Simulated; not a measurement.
# Se2Hf2K2, r2SCAN: a self-consistent calculation at fixed positions

Program: an electronic-structure code (development build), plane waves with its own PAW datasets. The cell is a known structure type with other elements put in, then strained and with its atoms displaced. It was generated, and needn't be a real material.

## Input

Lengths are in Å, energies in eV and positions fractional. Keys for the starting density, mixing and convergence are left out.

```yaml
crystal:
  lattice:
    - [4.840829, 0.02331, 0.037837]
    - [0.02331, 4.813688, -0.011994]
    - [0.060341, -0.019127, 7.718271]
  atoms:
    - { symbol: Se, position: [0.23578, 0.311232, 0.189608] }
    - { symbol: Se, position: [0.739359, 0.76368, 0.800749] }
    - { symbol: Hf, position: [0.734012, 0.249985, 0.98747] }
    - { symbol: Hf, position: [0.235131, 0.739906, 0.023824] }
    - { symbol: K, position: [0.256033, 0.227175, 0.689424] }
    - { symbol: K, position: [0.72776, 0.716433, 0.324868] }
kpoints:
  mp_grid: { grid: [4, 4, 3], shift: [0.0, 0.0, 0.5] }
magnetization:
  spin_polarized: false
scf:
  occupations: { method: fermi_dirac }
  lower_state_search: "off"
hamiltonian:
  pseudopotentials: { kind: paw }
  xc: r2scan
basis:
  ecutwfc: 500
```

## Result

- Free energy: -45508.9156 eV per cell, -7584.8193 eV per atom (its zero depends on the PAW datasets)
- Energy extrapolated to zero smearing: -45508.8341 eV per cell
- Valence electrons: 102
- k-points at the start of the run: 26
- Spin: not polarised

Electrons near each atom are the smooth valence density's integral over a sphere (radii in Å: Se 1.40, Hf 1.40, K 1.40). The spheres may overlap, only waves up to 11 Å⁻¹ are summed, and the values aren't ionic charges.

| Atom | Electrons |
|---|---|
| Se 1 | 15.20 |
| Se 2 | 15.06 |
| Hf 3 | 23.89 |
| Hf 4 | 23.99 |
| K 5 | 7.88 |
| K 6 | 7.90 |

Long-wave Fourier components of the smooth valence density, as its integral over the cell times exp(-iG·r), in electrons:

| h k l | d, Å | Re | Im |
|---|---|---|---|
| 0 0 1 | 7.718 | 51.8 | -1.12 |
| 1 0 0 | 4.840 | -1.06 | -0.03 |
| 0 1 0 | 4.814 | -5.80 | 0.89 |
| 1 0 1 | 4.130 | -16.9 | -2.85 |
| 0 1 -1 | 4.093 | 4.81 | -8.79 |
| 0 1 1 | 4.075 | -9.74 | 6.62 |
| 1 0 -1 | 4.072 | 17.7 | 0.69 |
| 0 0 2 | 3.859 | 11.6 | -3.24 |
| 1 1 0 | 3.430 | 3.25 | 6.08 |
| 1 -1 0 | 3.397 | -4.13 | 3.44 |
| 1 1 1 | 3.143 | 34.0 | 4.53 |
| 1 -1 1 | 3.126 | -28.7 | 3.33 |
| 1 1 -1 | 3.126 | 29.8 | 9.25 |
| 1 -1 -1 | 3.092 | -36.0 | -1.96 |

This state isn't known to be the ground state.
